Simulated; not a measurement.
# SiCs2F6As, LDA with spin-orbit coupling: a self-consistent calculation at fixed positions

Program: an electronic-structure code (development build), plane waves with its own PAW datasets. The cell is a crystal's, with a point defect. It was generated, and needn't be a real material.

## Input

Lengths are in Å, energies in eV and positions fractional. Keys for the starting density, mixing and convergence are left out.

```yaml
crystal:
  lattice:
    - [0.036858, 4.59036, 4.550395]
    - [4.537936, 0.043737, 4.543516]
    - [4.605802, 4.651347, -0.024129]
  atoms:
    - { symbol: Si, position: [0.999827, 0.998799, 0.003525] }
    - { symbol: Cs, position: [0.235232, 0.257246, 0.262168] }
    - { symbol: Cs, position: [0.755897, 0.733444, 0.726749] }
    - { symbol: F, position: [0.785018, 0.201498, 0.218875] }
    - { symbol: F, position: [0.220051, 0.804011, 0.204097] }
    - { symbol: F, position: [0.223411, 0.811372, 0.774972] }
    - { symbol: F, position: [0.768771, 0.22502, 0.79038] }
    - { symbol: F, position: [0.186032, 0.197501, 0.839799] }
    - { symbol: F, position: [0.765205, 0.786878, 0.210663] }
    - { symbol: As, position: [0.46954, 0.500494, 0.418464] }
kpoints:
  mp_grid: { grid: [4, 4, 4], shift: [0.0, 0.5, 0.0] }
magnetization:
  noncollinear: true
  spin_orbit: true
scf:
  occupations: { method: cold, width: 0.0323 }
hamiltonian:
  pseudopotentials: { kind: paw_fr }
  xc: lda
total_charge: 1
basis:
  ecutwfc: 420
```

## Result

- Free energy: -21172.9877 eV per cell, -2117.2988 eV per atom (its zero depends on the PAW datasets)
- Energy extrapolated to zero smearing: -21172.9875 eV per cell
- Valence electrons: 78
- k-points at the start of the run: 32
- Spin: spinor wavefunctions, with every site's spin moment under 0.01 μB

Electrons near each atom are the smooth valence density's integral over a sphere (radii in Å: Si 1.40, Cs 1.40, F 0.96, As 1.40). The spheres may overlap, only waves up to 11 Å⁻¹ are summed, and the values aren't ionic charges.

| Atom | Electrons |
|---|---|
| Si 1 | 4.15 |
| Cs 2 | 6.63 |
| Cs 3 | 6.64 |
| F 4 | 6.64 |
| F 5 | 6.64 |
| F 6 | 6.62 |
| F 7 | 6.60 |
| F 8 | 6.68 |
| F 9 | 6.58 |
| As 10 | 13.33 |

Long-wave Fourier components of the smooth valence density, as its integral over the cell times exp(-iG·r), in electrons:

| h k l | d, Å | Re | Im |
|---|---|---|---|
| 0 0 1 | 5.336 | 0.77 | -6.89 |
| 1 1 1 | 5.298 | 2.16 | -8.08 |
| 1 0 0 | 5.242 | -1.72 | -1.81 |
| 0 1 0 | 5.231 | -0.10 | -0.30 |
| 1 0 1 | 4.598 | 14.0 | 6.43 |
| 1 1 0 | 4.559 | 17.2 | -2.09 |
| 0 1 1 | 4.553 | 16.0 | 3.11 |
| 1 1 2 | 3.273 | 2.03 | 9.87 |
| 0 1 -1 | 3.243 | 9.71 | -6.57 |
| 1 0 -1 | 3.232 | 9.63 | -5.34 |
| 2 1 1 | 3.232 | 4.31 | 5.95 |
| 1 2 1 | 3.211 | 7.43 | 5.72 |
| 1 -1 0 | 3.199 | 9.08 | 1.74 |
| 1 0 2 | 2.790 | -1.43 | -10.2 |

A later search on this cell and these settings reached a lower state, so the state above isn't the ground state.
